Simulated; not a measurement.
# OCCl4, r2SCAN: a self-consistent calculation at fixed positions

Program: an electronic-structure code (development build), plane waves with its own PAW datasets. The system is an isolated atom, molecule or cluster in a periodic box.

## Input

Lengths are in Å, energies in eV and positions fractional. Keys for the starting density, mixing and convergence are left out.

```yaml
crystal:
  lattice:
    - [11.413935, 0.0, 0.0]
    - [0.0, 11.538737, 0.0]
    - [0.0, 0.0, 12.190191]
  atoms:
    - { symbol: O, position: [0.536850358, 0.590610686, 0.484563556] }
    - { symbol: C, position: [0.533408373, 0.469704862, 0.503074629] }
    - { symbol: Cl, position: [0.507477682, 0.622350571, 0.357467548] }
    - { symbol: Cl, position: [0.618221259, 0.377649429, 0.421005901] }
    - { symbol: Cl, position: [0.381778741, 0.424440101, 0.494599652] }
    - { symbol: Cl, position: [0.572669132, 0.448237552, 0.642532452] }
kpoints:
  mp_grid: { grid: [1, 1, 1], shift: [0.0, 0.0, 0.0] }
magnetization:
  spin_polarized: false
scf:
  occupations: { method: fixed }
  lower_state_search: "off"
hamiltonian:
  pseudopotentials: { kind: paw }
  xc: r2scan
basis:
  ecutwfc: 500
```

## Result

- Free energy: -5152.6434 eV per cell, -858.7739 eV per atom (its zero depends on the PAW datasets)
- Valence electrons: 38
- k-points at the start of the run: 1
- Spin: not polarised

Electrons near each atom are the smooth valence density's integral over a sphere (radii in Å: O 0.95, C 1.06, Cl 1.28). The spheres may overlap, only waves up to 11 Å⁻¹ are summed, and the values aren't ionic charges.

| Atom | Electrons |
|---|---|
| O 1 | 5.89 |
| C 2 | 4.42 |
| Cl 3 | 6.53 |
| Cl 4 | 6.37 |
| Cl 5 | 6.33 |
| Cl 6 | 6.34 |

Long-wave Fourier components of the smooth valence density, as the integral over the cell of the density times exp(-iG·r), in electrons:

| h k l | d, Å | Re | Im |
|---|---|---|---|
| 0 0 1 | 12.190 | -30.7 | -3.86 |
| 0 1 0 | 11.539 | -30.5 | -2.73 |
| 1 0 0 | 11.414 | -31.8 | 5.33 |
| 0 1 1 | 8.380 | 27.8 | 4.53 |
| 0 1 -1 | 8.380 | 21.6 | 1.28 |
| 1 0 1 | 8.332 | 25.5 | -0.14 |
| 1 0 -1 | 8.332 | 25.4 | -6.79 |
| 1 1 0 | 8.115 | 26.6 | -3.43 |
| 1 -1 0 | 8.115 | 24.5 | -4.45 |
| 1 1 1 | 6.755 | -24.0 | -0.30 |
| 1 1 -1 | 6.755 | -18.2 | 3.25 |
| 1 -1 1 | 6.755 | -16.4 | 2.36 |
| 1 -1 -1 | 6.755 | -23.9 | 4.40 |
| 0 0 2 | 6.095 | 15.2 | 6.17 |

This state isn't known to be the ground state.
